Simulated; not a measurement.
# Sr2F2Fe2P2, PBE +U: a self-consistent calculation at fixed positions

Program: an electronic-structure code (development build), plane waves with its own PAW datasets. The cell is a known structure type with other elements put in, at an estimated volume. It was generated, and needn't be a real material.

## Input

Lengths are in Å, energies in eV and positions fractional. Keys for the starting density, mixing and convergence are left out.

```yaml
crystal:
  lattice:
    - [3.94227549, 0.0, 0.0]
    - [0.0, 3.94227549, 0.0]
    - [0.0, 0.0, 8.81185591]
  atoms:
    - { symbol: Sr, position: [0.25, 0.25, 0.3424] }
    - { symbol: Sr, position: [0.75, 0.75, 0.6576] }
    - { symbol: F, position: [0.25, 0.75, 0.5] }
    - { symbol: F, position: [0.75, 0.25, 0.5] }
    - { symbol: Fe, position: [0.25, 0.75, 0.0], spin: 1.2 }
    - { symbol: Fe, position: [0.75, 0.25, 0.0], spin: -1.2 }
    - { symbol: P, position: [0.75, 0.75, 0.1642] }
    - { symbol: P, position: [0.25, 0.25, 0.8358] }
kpoints:
  mp_grid: { grid: [5, 5, 2], shift: [0.5, 0.5, 0.0] }
magnetization:
  spin_polarized: true
scf:
  occupations: { method: fermi_dirac }
hamiltonian:
  pseudopotentials: { kind: paw }
  xc: pbe
  hubbard:
    projectors: all-electron-ortho-atomic
    sites:
      - { species: Fe, l: d, u_eff: 3.25 }
      - { species: F, l: p, u_eff: 0.0 }
    v: [{ species: [Fe, F], l: [d, p], v: 0.42, r_cut: 5.287 }]
basis:
  ecutwfc: 420
```

## Result

- Free energy: -19182.8939 eV per cell, -2397.8617 eV per atom (its zero depends on the PAW datasets)
- Energy extrapolated to zero smearing: -19182.8932 eV per cell
- Valence electrons: 76
- k-points at the start of the run: 12
- Spin: collinear
- Total spin moment of the cell: about 0.0 μB

Electrons near each atom are the smooth valence density's integral over a sphere (radii in Å: Sr 1.40, F 0.96, Fe 1.40, P 1.39). The spheres may overlap, only waves up to 11 Å⁻¹ are summed, and the values aren't ionic charges. The spin moments are the program's own, from other spheres that don't overlap.

| Atom | Electrons | Spin moment, μB |
|---|---|---|
| Sr 1 | 8.11 | 0.00 |
| Sr 2 | 8.11 | 0.00 |
| F 3 | 6.75 | 0.00 |
| F 4 | 6.75 | 0.00 |
| Fe 5 | 15.53 | 3.03 |
| Fe 6 | 15.53 | -3.03 |
| P 7 | 4.71 | 0.00 |
| P 8 | 4.71 | 0.00 |

Long-wave Fourier components of the smooth valence density, as its integral over the cell times exp(-iG·r), in electrons:

| h k l | d, Å | Re | Im |
|---|---|---|---|
| 0 0 1 | 8.812 | 11.7 | 0.00 |
| 0 0 2 | 4.406 | 31.1 | 0.00 |
| 0 1 1 | 3.599 | -4.98 | 0.00 |
| 0 1 -1 | 3.599 | 4.98 | 0.00 |
| 1 0 1 | 3.599 | -4.98 | 0.00 |
| 1 0 -1 | 3.599 | 4.98 | 0.00 |
| 0 1 2 | 2.938 | 11.4 | 0.00 |
| 0 1 -2 | 2.938 | -11.4 | 0.00 |
| 1 0 2 | 2.938 | 11.4 | 0.00 |
| 1 0 -2 | 2.938 | -11.4 | 0.00 |
| 0 0 3 | 2.937 | 16.9 | 0.00 |
| 1 1 0 | 2.788 | 20.9 | 0.00 |
| 1 -1 0 | 2.788 | -20.9 | 0.00 |
| 1 1 1 | 2.658 | 13.9 | 0.00 |

This state isn't known to be the ground state.
